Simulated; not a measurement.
# F8Ag2Na2, PBE: a self-consistent calculation at fixed positions

Program: an electronic-structure code (development build), plane waves with its own PAW datasets. The cell is strained, with displaced atoms. It was generated, and needn't be a real material.

## Input

Lengths are in Å, energies in eV and positions fractional. Keys for the starting density, mixing and convergence are left out.

```yaml
crystal:
  lattice:
    - [0.001321, 5.467241, 0.001707]
    - [5.467877, 0.001321, -0.000972]
    - [2.735526, 2.732654, -5.213483]
  atoms:
    - { symbol: F, position: [0.814511, 0.318116, 0.717518] }
    - { symbol: F, position: [0.287388, 0.419583, 0.740872] }
    - { symbol: F, position: [0.457802, 0.927407, 0.741639] }
    - { symbol: F, position: [0.972015, 0.816811, 0.703617] }
    - { symbol: F, position: [0.699325, 0.576943, 0.236312] }
    - { symbol: F, position: [0.188064, 0.673568, 0.27584] }
    - { symbol: F, position: [0.054462, 0.174221, 0.254809] }
    - { symbol: F, position: [0.551013, 0.052685, 0.245228] }
    - { symbol: Ag, position: [0.531779, 0.003227, 0.997032] }
    - { symbol: Ag, position: [0.982257, 0.487659, 0.017796] }
    - { symbol: Na, position: [0.24647, 0.278693, 0.473874] }
    - { symbol: Na, position: [0.751822, 0.754699, 0.494066] }
kpoints:
  mp_grid: { grid: [4, 4, 4], shift: [0.0, 0.0, 0.5] }
magnetization:
  spin_polarized: false
scf:
  occupations: { method: fermi_dirac }
  lower_state_search: "off"
hamiltonian:
  pseudopotentials: { kind: paw }
  xc: pbe
basis:
  ecutwfc: 420
```

## Result

- Free energy: -24617.7440 eV per cell, -2051.4787 eV per atom (its zero depends on the PAW datasets)
- Energy extrapolated to zero smearing: -24617.7423 eV per cell
- Valence electrons: 112
- k-points at the start of the run: 32
- Spin: not polarised

Electrons near each atom are the smooth valence density's integral over a sphere (radii in Å: F 0.96, Ag 1.40, Na 1.40). The spheres may overlap, only waves up to 11 Å⁻¹ are summed, and the values aren't ionic charges.

| Atom | Electrons |
|---|---|
| F 1 | 6.68 |
| F 2 | 6.63 |
| F 3 | 6.63 |
| F 4 | 6.62 |
| F 5 | 6.73 |
| F 6 | 6.65 |
| F 7 | 6.67 |
| F 8 | 6.76 |
| Ag 9 | 18.53 |
| Ag 10 | 18.39 |
| Na 11 | 8.47 |
| Na 12 | 8.42 |

Long-wave Fourier components of the smooth valence density, as the integral over the cell of the density times exp(-iG·r), in electrons:

| h k l | d, Å | Re | Im |
|---|---|---|---|
| 0 0 1 | 5.214 | 12.0 | -3.27 |
| 1 0 0 | 4.843 | 2.07 | 3.89 |
| 0 1 1 | 4.843 | 1.28 | -0.87 |
| 0 1 0 | 4.842 | -0.65 | -0.73 |
| 1 0 1 | 4.841 | -2.72 | 3.67 |
| 1 1 1 | 3.867 | -22.4 | 0.20 |
| 1 -1 0 | 3.865 | -21.9 | 4.58 |
| 1 1 0 | 3.106 | -39.9 | 1.38 |
| 1 -1 -1 | 3.106 | -37.1 | 2.17 |
| 1 1 2 | 3.106 | -36.6 | 2.47 |
| 1 -1 1 | 3.104 | -37.2 | -0.42 |
| 1 0 -1 | 2.934 | -2.73 | 5.37 |
| 0 1 2 | 2.934 | 0.22 | 1.78 |
| 0 1 -1 | 2.933 | 0.93 | -3.75 |

This state isn't known to be the ground state.
